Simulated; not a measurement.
# Cl12Ir4, PBE: a self-consistent calculation at fixed positions

Program: an electronic-structure code (development build), plane waves with its own PAW datasets. The cell is a slab in vacuum. It was generated, and needn't be a real material.

## Input

Lengths are in Å, energies in eV and positions fractional. Keys for the starting density, mixing and convergence are left out.

```yaml
crystal:
  lattice:
    - [6.049973, 0.0, 0.0]
    - [2.377158, -10.764126, 0.0]
    - [0.0, 0.0, 16.978226]
  atoms:
    - { symbol: Cl, position: [0.82587, 0.938155, 0.313252] }
    - { symbol: Cl, position: [0.165485, 0.007227, 0.156553] }
    - { symbol: Cl, position: [0.05723, 0.334672, 0.217348] }
    - { symbol: Cl, position: [0.331997, 0.407371, 0.046159] }
    - { symbol: Cl, position: [0.717581, 0.869581, 0.133391] }
    - { symbol: Cl, position: [0.36865, 0.8036, 0.29016] }
    - { symbol: Cl, position: [0.476786, 0.475142, 0.231268] }
    - { symbol: Cl, position: [0.812494, 0.54419, 0.077822] }
    - { symbol: Ir, position: [0.497661, 0.982225, 0.238178] }
    - { symbol: Ir, position: [0.393871, 0.294207, 0.291571] }
    - { symbol: Ir, position: [0.037269, 0.827554, 0.208294] }
    - { symbol: Ir, position: [0.147818, 0.513259, 0.157729] }
    - { symbol: Cl, position: [0.925566, 0.242625, 0.009636] }
    - { symbol: Cl, position: [0.572182, 0.170791, 0.195073] }
    - { symbol: Cl, position: [0.228461, 0.700882, 0.111839] }
    - { symbol: Cl, position: [0.957429, 0.645125, 0.257323] }
kpoints:
  mp_grid: { grid: [3, 2, 1], shift: [0.0, 0.5, 0.0] }
magnetization:
  spin_polarized: false
scf:
  occupations: { method: fermi_dirac }
  lower_state_search: "off"
hamiltonian:
  pseudopotentials: { kind: paw }
  xc: pbe
basis:
  ecutwfc: 420
```

## Result

- Free energy: -60695.6824 eV per cell, -3793.4802 eV per atom (its zero depends on the PAW datasets)
- Energy extrapolated to zero smearing: -60695.4552 eV per cell
- Valence electrons: 152
- k-points at the start of the run: 3
- Spin: not polarised

Electrons near each atom are the smooth valence density's integral over a sphere (radii in Å: Cl 1.28, Ir 1.40). The spheres may overlap, only waves up to 11 Å⁻¹ are summed, and the values aren't ionic charges.

| Atom | Electrons |
|---|---|
| Cl 1 | 6.30 |
| Cl 2 | 6.21 |
| Cl 3 | 6.22 |
| Cl 4 | 6.10 |
| Cl 5 | 6.27 |
| Cl 6 | 6.22 |
| Cl 7 | 6.27 |
| Cl 8 | 6.12 |
| Ir 9 | 15.90 |
| Ir 10 | 15.77 |
| Ir 11 | 16.13 |
| Ir 12 | 16.01 |
| Cl 13 | 5.94 |
| Cl 14 | 6.29 |
| Cl 15 | 6.30 |
| Cl 16 | 6.31 |

Long-wave Fourier components of the smooth valence density, as its integral over the cell times exp(-iG·r), in electrons:

| h k l | d, Å | Re | Im |
|---|---|---|---|
| 0 0 1 | 16.978 | 43.5 | -123 |
| 0 1 0 | 10.764 | -1.91 | 5.66 |
| 0 1 1 | 9.091 | -3.04 | -3.73 |
| 0 1 -1 | 9.091 | -22.9 | 7.05 |
| 0 0 2 | 8.489 | -69.0 | -44.7 |
| 0 1 2 | 6.666 | -4.00 | 0.98 |
| 0 1 -2 | 6.666 | -30.4 | -21.3 |
| 1 0 0 | 5.908 | 2.96 | -24.1 |
| 1 1 0 | 5.726 | -16.6 | 38.7 |
| 0 0 3 | 5.659 | -20.5 | 36.4 |
| 1 0 1 | 5.580 | -7.79 | -3.26 |
| 1 0 -1 | 5.580 | 36.4 | -9.23 |
| 1 1 1 | 5.426 | 36.1 | 20.3 |
| 1 1 -1 | 5.426 | -37.9 | -13.1 |

This state isn't known to be the ground state.
